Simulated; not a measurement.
# Si2Cu4Er2As2Mg2, PBE: a self-consistent calculation at fixed positions

Program: an electronic-structure code (development build), plane waves with its own PAW datasets. The cell is a stack of two films. It was generated, and needn't be a real material.

## Input

Lengths are in Å, energies in eV and positions fractional. Keys for the starting density, mixing and convergence are left out.

```yaml
crystal:
  lattice:
    - [6.888373, 0.067656, -0.12105]
    - [-0.040433, -4.101229, -0.006256]
    - [-0.150221, 0.012992, 8.555857]
  atoms:
    - { symbol: Si, position: [0.739847, 0.09672, 0.392134] }
    - { symbol: Si, position: [0.240358, 0.166469, 0.070284] }
    - { symbol: Cu, position: [0.254554, 0.091513, 0.405721] }
    - { symbol: Cu, position: [0.762306, 0.067947, 0.111569] }
    - { symbol: Er, position: [0.957314, 0.617513, 0.221185] }
    - { symbol: Er, position: [0.455748, 0.640929, 0.218465] }
    - { symbol: Cu, position: [0.381237, 0.908392, 0.869839] }
    - { symbol: Cu, position: [0.370963, 0.421266, 0.652447] }
    - { symbol: As, position: [0.042617, 0.890784, 0.624641] }
    - { symbol: As, position: [0.685477, 0.436877, 0.874278] }
    - { symbol: Mg, position: [0.595907, 0.878993, 0.620561] }
    - { symbol: Mg, position: [0.094827, 0.376178, 0.839996] }
kpoints:
  mp_grid: { grid: [3, 5, 2], shift: [0.5, 0.5, 0.0] }
magnetization:
  spin_polarized: false
scf:
  occupations: { method: fermi_dirac, width: 0.0273 }
  lower_state_search: "off"
hamiltonian:
  pseudopotentials: { kind: paw }
  xc: pbe
basis:
  ecutwfc: 420
```

## Result

- Free energy: -65502.7173 eV per cell, -5458.5598 eV per atom (its zero depends on the PAW datasets)
- Energy extrapolated to zero smearing: -65502.6335 eV per cell
- Valence electrons: 178
- k-points at the start of the run: 16
- Spin: not polarised

Electrons near each atom are the smooth valence density's integral over a sphere (radii in Å: Si 1.40, Cu 1.40, Er 1.40, As 1.40, Mg 1.40). The spheres may overlap, only waves up to 11 Å⁻¹ are summed, and the values aren't ionic charges.

| Atom | Electrons |
|---|---|
| Si 1 | 3.22 |
| Si 2 | 3.39 |
| Cu 3 | 18.34 |
| Cu 4 | 18.60 |
| Er 5 | 20.10 |
| Er 6 | 20.06 |
| Cu 7 | 18.46 |
| Cu 8 | 18.39 |
| As 9 | 13.86 |
| As 10 | 13.84 |
| Mg 11 | 9.11 |
| Mg 12 | 9.10 |

Long-wave Fourier components of the smooth valence density, as its integral over the cell times exp(-iG·r), in electrons:

| h k l | d, Å | Re | Im |
|---|---|---|---|
| 0 0 1 | 8.552 | 7.14 | -3.37 |
| 1 0 0 | 6.884 | -16.7 | -16.4 |
| 1 0 -1 | 5.457 | -19.3 | 40.0 |
| 1 0 1 | 5.273 | 11.5 | 13.3 |
| 0 0 2 | 4.276 | -31.3 | -13.3 |
| 0 1 0 | 4.101 | 5.40 | 10.1 |
| 0 1 -1 | 3.703 | -19.8 | 0.96 |
| 0 1 1 | 3.692 | 3.77 | 1.54 |
| 1 0 -2 | 3.691 | -20.3 | 8.49 |
| 1 0 2 | 3.576 | 22.8 | -3.35 |
| 1 -1 0 | 3.554 | 3.95 | 0.00 |
| 1 1 0 | 3.493 | 0.32 | -6.46 |
| 2 0 0 | 3.442 | 0.98 | 22.6 |
| 1 -1 -1 | 3.300 | -35.4 | 9.48 |

This state isn't known to be the ground state.
